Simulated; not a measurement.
# H4S4Li4, r2SCAN: a self-consistent calculation at fixed positions

Program: an electronic-structure code (development build), plane waves with its own PAW datasets. The cell is strained, with displaced atoms. It was generated, and needn't be a real material.

## Input

Lengths are in Å, energies in eV and positions fractional. Keys for the starting density, mixing and convergence are left out.

```yaml
crystal:
  lattice:
    - [6.165525, -0.023207, 0.040788]
    - [-0.014862, 3.864791, 0.001127]
    - [0.05196, 0.002241, 7.70961]
  atoms:
    - { symbol: H, position: [0.99745, 0.981437, 0.432484] }
    - { symbol: H, position: [0.000871, 0.007674, 0.933995] }
    - { symbol: H, position: [0.502921, 0.121171, 0.995653] }
    - { symbol: H, position: [0.501801, 0.872335, 0.499567] }
    - { symbol: S, position: [0.503113, 0.469952, 0.00208] }
    - { symbol: S, position: [0.501523, 0.53452, 0.497742] }
    - { symbol: S, position: [0.997587, 0.99433, 0.260937] }
    - { symbol: S, position: [0.998645, 0.997764, 0.761747] }
    - { symbol: Li, position: [0.251182, 0.503068, 0.750636] }
    - { symbol: Li, position: [0.7492, 0.505838, 0.24864] }
    - { symbol: Li, position: [0.749633, 0.500562, 0.747424] }
    - { symbol: Li, position: [0.247719, 0.500367, 0.249097] }
kpoints:
  mp_grid: { grid: [3, 5, 3], shift: [0.5, 0.0, 0.5] }
magnetization:
  spin_polarized: false
scf:
  occupations: { method: fermi_dirac }
  lower_state_search: "off"
hamiltonian:
  pseudopotentials: { kind: paw }
  xc: r2scan
basis:
  ecutwfc: 500
```

## Result

- Free energy: -4517.9650 eV per cell, -376.4971 eV per atom (its zero depends on the PAW datasets)
- Energy extrapolated to zero smearing: -4517.9650 eV per cell
- Valence electrons: 40
- k-points at the start of the run: 23
- Spin: not polarised

Electrons near each atom are the smooth valence density's integral over a sphere (radii in Å: H 0.66, S 1.32, Li 1.40). The spheres may overlap, only waves up to 11 Å⁻¹ are summed, and the values aren't ionic charges.

| Atom | Electrons |
|---|---|
| H 1 | 0.77 |
| H 2 | 0.77 |
| H 3 | 0.75 |
| H 4 | 0.79 |
| S 5 | 5.56 |
| S 6 | 5.60 |
| S 7 | 5.58 |
| S 8 | 5.58 |
| Li 9 | 2.77 |
| Li 10 | 2.84 |
| Li 11 | 2.80 |
| Li 12 | 2.79 |

Long-wave Fourier components of the smooth valence density, as its integral over the cell times exp(-iG·r), in electrons:

| h k l | d, Å | Re | Im |
|---|---|---|---|
| 0 0 1 | 7.709 | 0.03 | -0.14 |
| 1 0 0 | 6.165 | 0.00 | 0.30 |
| 1 0 1 | 4.846 | 0.07 | 0.05 |
| 1 0 -1 | 4.784 | -0.01 | -0.05 |
| 0 1 0 | 3.865 | -6.06 | 0.50 |
| 0 0 2 | 3.854 | -6.19 | 2.15 |
| 0 1 1 | 3.456 | 0.18 | -2.37 |
| 0 1 -1 | 3.454 | -0.15 | -2.56 |
| 1 0 2 | 3.288 | -12.7 | 1.93 |
| 1 -1 0 | 3.286 | 12.7 | -0.10 |
| 1 1 0 | 3.263 | 12.5 | 0.08 |
| 1 0 -2 | 3.249 | -12.6 | -1.84 |
| 2 0 0 | 3.083 | 5.78 | -0.11 |
| 1 -1 1 | 3.030 | -0.09 | -2.13 |

This state isn't known to be the ground state.
